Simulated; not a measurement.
# Ba4Cl8, PBE: a self-consistent calculation at fixed positions

Program: an electronic-structure code (development build), plane waves with its own PAW datasets. The cell is strained, with displaced atoms. It was generated, and needn't be a real material.

## Input

Lengths are in Å, energies in eV and positions fractional. Keys for the starting density, mixing and convergence are left out.

```yaml
crystal:
  lattice:
    - [-3.996912, 3.833086, 7.517387]
    - [3.645019, -3.814802, 7.332299]
    - [3.686259, 3.689238, -0.083402]
  atoms:
    - { symbol: Ba, position: [0.02248, 0.000389, 0.003003] }
    - { symbol: Ba, position: [0.00571, 0.499007, 0.465137] }
    - { symbol: Ba, position: [0.491823, 0.006467, 0.479481] }
    - { symbol: Ba, position: [0.505007, 0.524559, 0.004847] }
    - { symbol: Cl, position: [0.117198, 0.122562, 0.518612] }
    - { symbol: Cl, position: [0.131491, 0.624604, 0.988807] }
    - { symbol: Cl, position: [0.624319, 0.139456, 0.009728] }
    - { symbol: Cl, position: [0.620385, 0.623498, 0.477939] }
    - { symbol: Cl, position: [0.376026, 0.369449, 0.510148] }
    - { symbol: Cl, position: [0.361653, 0.862826, 0.98834] }
    - { symbol: Cl, position: [0.879764, 0.381341, 0.017842] }
    - { symbol: Cl, position: [0.870156, 0.864757, 0.481432] }
kpoints:
  mp_grid: { grid: [2, 2, 4], shift: [0.5, 0.5, 0.5] }
magnetization:
  spin_polarized: false
scf:
  occupations: { method: fermi_dirac, width: 0.0562 }
  lower_state_search: "off"
hamiltonian:
  pseudopotentials: { kind: paw }
  xc: pbe
basis:
  ecutwfc: 420
```

## Result

- Free energy: -32464.7518 eV per cell, -2705.3960 eV per atom (its zero depends on the PAW datasets)
- Energy extrapolated to zero smearing: -32464.7518 eV per cell
- Valence electrons: 96
- k-points at the start of the run: 8
- Spin: not polarised

Electrons near each atom are the smooth valence density's integral over a sphere (radii in Å: Ba 1.40, Cl 1.28). The spheres may overlap, only waves up to 11 Å⁻¹ are summed, and the values aren't ionic charges.

| Atom | Electrons |
|---|---|
| Ba 1 | 7.31 |
| Ba 2 | 7.31 |
| Ba 3 | 7.28 |
| Ba 4 | 7.32 |
| Cl 5 | 6.24 |
| Cl 6 | 6.23 |
| Cl 7 | 6.21 |
| Cl 8 | 6.24 |
| Cl 9 | 6.22 |
| Cl 10 | 6.26 |
| Cl 11 | 6.24 |
| Cl 12 | 6.21 |

Long-wave Fourier components of the smooth valence density, as the integral over the cell of the density times exp(-iG·r), in electrons:

| h k l | d, Å | Re | Im |
|---|---|---|---|
| 1 0 0 | 8.883 | 0.19 | -2.07 |
| 0 1 0 | 8.594 | -1.08 | 1.12 |
| 1 1 0 | 7.419 | 1.05 | -2.23 |
| 1 -1 0 | 5.403 | -0.04 | -0.97 |
| 0 0 1 | 5.213 | 0.28 | -3.20 |
| 2 1 0 | 4.558 | -1.52 | -1.59 |
| 1 0 -1 | 4.532 | -2.42 | -0.59 |
| 0 1 -1 | 4.497 | -1.16 | 0.01 |
| 1 0 1 | 4.462 | 3.09 | -1.22 |
| 2 0 0 | 4.442 | 22.3 | -1.81 |
| 1 2 0 | 4.439 | 1.77 | 1.41 |
| 0 1 1 | 4.419 | -0.26 | 2.25 |
| 1 1 -1 | 4.331 | 23.4 | -3.67 |
| 0 2 0 | 4.297 | 19.9 | -2.12 |

This state isn't known to be the ground state.
